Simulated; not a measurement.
# InP3N, PBE: a self-consistent calculation at fixed positions

Program: an electronic-structure code (development build), plane waves with its own PAW datasets. The cell is a known structure type with other elements put in, at an estimated volume. It was generated, and needn't be a real material.

## Input

Lengths are in Å, energies in eV and positions fractional. Keys for the starting density, mixing and convergence are left out.

```yaml
crystal:
  lattice:
    - [4.320386, 0.0, 0.0]
    - [0.0, 4.320386, 0.0]
    - [0.0, 0.0, 4.320386]
  atoms:
    - { symbol: In, position: [0.0, 0.0, 0.0] }
    - { symbol: P, position: [0.5, 0.5, 0.0] }
    - { symbol: P, position: [0.0, 0.5, 0.5] }
    - { symbol: P, position: [0.5, 0.0, 0.5] }
    - { symbol: "N", position: [0.5, 0.5, 0.5] }
kpoints:
  mp_grid: { grid: [4, 4, 4], shift: [0.5, 0.5, 0.5] }
magnetization:
  spin_polarized: false
scf:
  occupations: { method: fermi_dirac }
  lower_state_search: "off"
hamiltonian:
  pseudopotentials: { kind: paw }
  xc: pbe
basis:
  ecutwfc: 420
```

## Result

- Free energy: -8244.3980 eV per cell, -1648.8796 eV per atom (its zero depends on the PAW datasets)
- Energy extrapolated to zero smearing: -8244.2985 eV per cell
- Valence electrons: 33
- k-points at the start of the run: 4
- Spin: not polarised

Electrons near each atom are the smooth valence density's integral over a sphere (radii in Å: In 1.40, P 1.39, N 1.02). The spheres may overlap, only waves up to 11 Å⁻¹ are summed, and the values aren't ionic charges.

| Atom | Electrons |
|---|---|
| In 1 | 11.28 |
| P 2 | 4.26 |
| P 3 | 4.26 |
| P 4 | 4.26 |
| N 5 | 4.76 |

Long-wave Fourier components of the smooth valence density, as its integral over the cell times exp(-iG·r), in electrons:

| h k l | d, Å | Re | Im |
|---|---|---|---|
| 0 0 1 | 4.320 | 2.61 | 0.00 |
| 0 1 0 | 4.320 | 2.61 | 0.00 |
| 1 0 0 | 4.320 | 2.61 | 0.00 |
| 0 1 1 | 3.055 | 9.15 | 0.00 |
| 0 1 -1 | 3.055 | 9.15 | 0.00 |
| 1 0 1 | 3.055 | 9.15 | 0.00 |
| 1 0 -1 | 3.055 | 9.15 | 0.00 |
| 1 1 0 | 3.055 | 9.15 | 0.00 |
| 1 -1 0 | 3.055 | 9.15 | 0.00 |
| 1 1 1 | 2.494 | 6.42 | 0.00 |
| 1 1 -1 | 2.494 | 6.42 | 0.00 |
| 1 -1 1 | 2.494 | 6.42 | 0.00 |
| 1 -1 -1 | 2.494 | 6.42 | 0.00 |
| 0 0 2 | 2.160 | 9.15 | 0.00 |

This state isn't known to be the ground state.
